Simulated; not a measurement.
# Co5TbNi, r2SCAN +U: a self-consistent calculation at fixed positions

Program: an electronic-structure code (development build), plane waves with its own PAW datasets. The cell is a known structure type with other elements put in, at an estimated volume. It was generated, and needn't be a real material.

## Input

Lengths are in Å, energies in eV and positions fractional. Keys for the starting density, mixing and convergence are left out.

```yaml
crystal:
  lattice:
    - [3.867724, 0.0, 0.0]
    - [0.0, 3.867724, 0.0]
    - [0.0, 0.0, 6.19238]
  symmetry: { detect: false, time_reversal: true }
  atoms:
    - { symbol: Co, position: [0.0, 0.5, 0.3129] }
    - { symbol: Co, position: [0.5, 0.0, 0.3129] }
    - { symbol: Co, position: [0.0, 0.5, 0.6871] }
    - { symbol: Co, position: [0.5, 0.0, 0.6871] }
    - { symbol: Co, position: [0.5, 0.5, 0.0] }
    - { symbol: Tb, position: [0.0, 0.0, 0.0] }
    - { symbol: Ni, position: [0.0, 0.0, 0.5] }
kpoints:
  mp_grid: { grid: [5, 5, 3], shift: [0.5, 0.5, 0.0] }
magnetization:
  spin_polarized: false
scf:
  occupations: { method: fermi_dirac }
hamiltonian:
  pseudopotentials: { kind: paw }
  xc: r2scan
  hubbard:
    projectors: all-electron-ortho-atomic
    sites:
      - { species: Co, l: d, u_eff: 6.71 }
      - { species: Tb, l: f, u_eff: 2.6 }
basis:
  ecutwfc: 500
```

## Result

- Free energy: -41427.3298 eV per cell, -5918.1900 eV per atom (its zero depends on the PAW datasets)
- Energy extrapolated to zero smearing: -41427.2692 eV per cell
- Valence electrons: 122
- k-points at the start of the run: 38
- Spin: not polarised

Electrons near each atom are the smooth valence density's integral over a sphere (radii in Å: Co 1.39, Tb 1.40, Ni 1.38). The spheres may overlap, only waves up to 11 Å⁻¹ are summed, and the values aren't ionic charges.

| Atom | Electrons |
|---|---|
| Co 1 | 16.89 |
| Co 2 | 16.91 |
| Co 3 | 16.88 |
| Co 4 | 16.88 |
| Co 5 | 16.63 |
| Tb 6 | 17.09 |
| Ni 7 | 18.56 |

Eigenvalues of the Hubbard occupation matrices (for one spin):

- Co 1 3d: 0.10 0.92 0.94 0.97 0.98
- Co 2 3d: 0.12 0.91 0.94 0.97 0.98
- Co 3 3d: 0.09 0.92 0.93 0.96 0.98
- Co 4 3d: 0.12 0.91 0.94 0.96 0.98
- Co 5 3d: 0.15 0.90 0.93 0.95 0.98
- Tb 6 4f: 0.03 0.03 0.04 1.00 1.00 1.00 1.00

Long-wave Fourier components of the smooth valence density, as its integral over the cell times exp(-iG·r), in electrons:

| h k l | d, Å | Re | Im |
|---|---|---|---|
| 0 0 1 | 6.192 | -8.71 | 0.01 |
| 0 1 0 | 3.868 | 14.8 | 0.00 |
| 1 0 0 | 3.868 | 14.7 | 0.02 |
| 0 1 1 | 3.280 | -15.1 | 0.01 |
| 0 1 -1 | 3.280 | -15.1 | -0.01 |
| 1 0 1 | 3.280 | -15.0 | -0.05 |
| 1 0 -1 | 3.280 | -15.0 | -0.04 |
| 0 0 2 | 3.096 | 2.49 | -0.03 |
| 1 1 0 | 2.735 | -12.4 | -0.03 |
| 1 -1 0 | 2.735 | -12.4 | -0.03 |
| 1 1 1 | 2.502 | 26.3 | 0.05 |
| 1 1 -1 | 2.502 | 26.3 | 0.07 |
| 1 -1 1 | 2.502 | 26.3 | 0.14 |
| 1 -1 -1 | 2.502 | 26.3 | -0.04 |

This state isn't known to be the ground state.
